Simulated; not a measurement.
# Rb6O5Pb, a composed functional: a self-consistent calculation at fixed positions

Program: an electronic-structure code (development build), plane waves with its own PAW datasets. The cell is a known structure type with other elements put in, at an estimated volume. It was generated, and needn't be a real material.

## Input

Lengths are in Å, energies in eV and positions fractional. Keys for the starting density, mixing and convergence are left out.

```yaml
crystal:
  lattice:
    - [0.0, 0.0, 6.673847]
    - [4.637993, -4.637993, 3.336924]
    - [4.637993, 4.637993, -3.336924]
  atoms:
    - { symbol: Rb, position: [0.283, 0.0, 0.586] }
    - { symbol: Rb, position: [0.283, 0.414, 0.0] }
    - { symbol: Rb, position: [0.697, 0.0, 0.414] }
    - { symbol: Rb, position: [0.697, 0.586, 0.0] }
    - { symbol: O, position: [0.0, 0.272, 0.272] }
    - { symbol: O, position: [0.272, 0.728, 0.272] }
    - { symbol: O, position: [0.0, 0.728, 0.728] }
    - { symbol: O, position: [0.728, 0.272, 0.728] }
    - { symbol: O, position: [0.45, 0.0, 0.0] }
    - { symbol: Rb, position: [0.75, 0.5, 0.5] }
    - { symbol: Rb, position: [0.25, 0.5, 0.5] }
    - { symbol: Pb, position: [0.06, 0.0, 0.0] }
kpoints:
  mp_grid: { grid: [4, 3, 3], shift: [0.5, 0.5, 0.5] }
magnetization:
  spin_polarized: false
scf:
  occupations: { method: fermi_dirac }
  lower_state_search: "off"
hamiltonian:
  pseudopotentials: { kind: paw }
  xc:
    exchange: { pbe: { weight: 1.0, kappa: 0.998, mu: 0.1565 } }
    correlation: lda
basis:
  ecutwfc: 420
```

## Result

- Free energy: -34392.9398 eV per cell, -2866.0783 eV per atom (its zero depends on the PAW datasets)
- Energy extrapolated to zero smearing: -34392.8680 eV per cell
- Valence electrons: 98
- k-points at the start of the run: 12
- Spin: not polarised

Electrons near each atom are the smooth valence density's integral over a sphere (radii in Å: Rb 1.40, O 0.95, Pb 1.40). The spheres may overlap, only waves up to 11 Å⁻¹ are summed, and the values aren't ionic charges.

| Atom | Electrons |
|---|---|
| Rb 1 | 7.52 |
| Rb 2 | 7.52 |
| Rb 3 | 7.52 |
| Rb 4 | 7.52 |
| O 5 | 5.51 |
| O 6 | 5.51 |
| O 7 | 5.51 |
| O 8 | 5.51 |
| O 9 | 5.49 |
| Rb 10 | 7.56 |
| Rb 11 | 7.56 |
| Pb 12 | 11.72 |

Long-wave Fourier components of the smooth valence density, as its integral over the cell times exp(-iG·r), in electrons:

| h k l | d, Å | Re | Im |
|---|---|---|---|
| 0 0 1 | 6.559 | 1.95 | 0.00 |
| 0 1 0 | 6.559 | 1.95 | 0.00 |
| 1 0 -1 | 5.417 | 7.56 | -6.32 |
| 1 1 -1 | 5.417 | 7.56 | -6.32 |
| 1 0 0 | 5.417 | 7.56 | -6.32 |
| 1 1 0 | 5.417 | 7.56 | -6.32 |
| 0 1 -1 | 4.638 | 7.41 | 0.00 |
| 0 1 1 | 4.638 | 7.41 | 0.00 |
| 1 0 -2 | 3.523 | -3.52 | -4.44 |
| 1 1 -2 | 3.523 | -3.52 | -4.44 |
| 1 2 -1 | 3.523 | -3.52 | -4.44 |
| 1 0 1 | 3.523 | -3.52 | -4.44 |
| 1 2 0 | 3.523 | -3.52 | -4.44 |
| 1 1 1 | 3.523 | -3.52 | -4.44 |

This state isn't known to be the ground state.
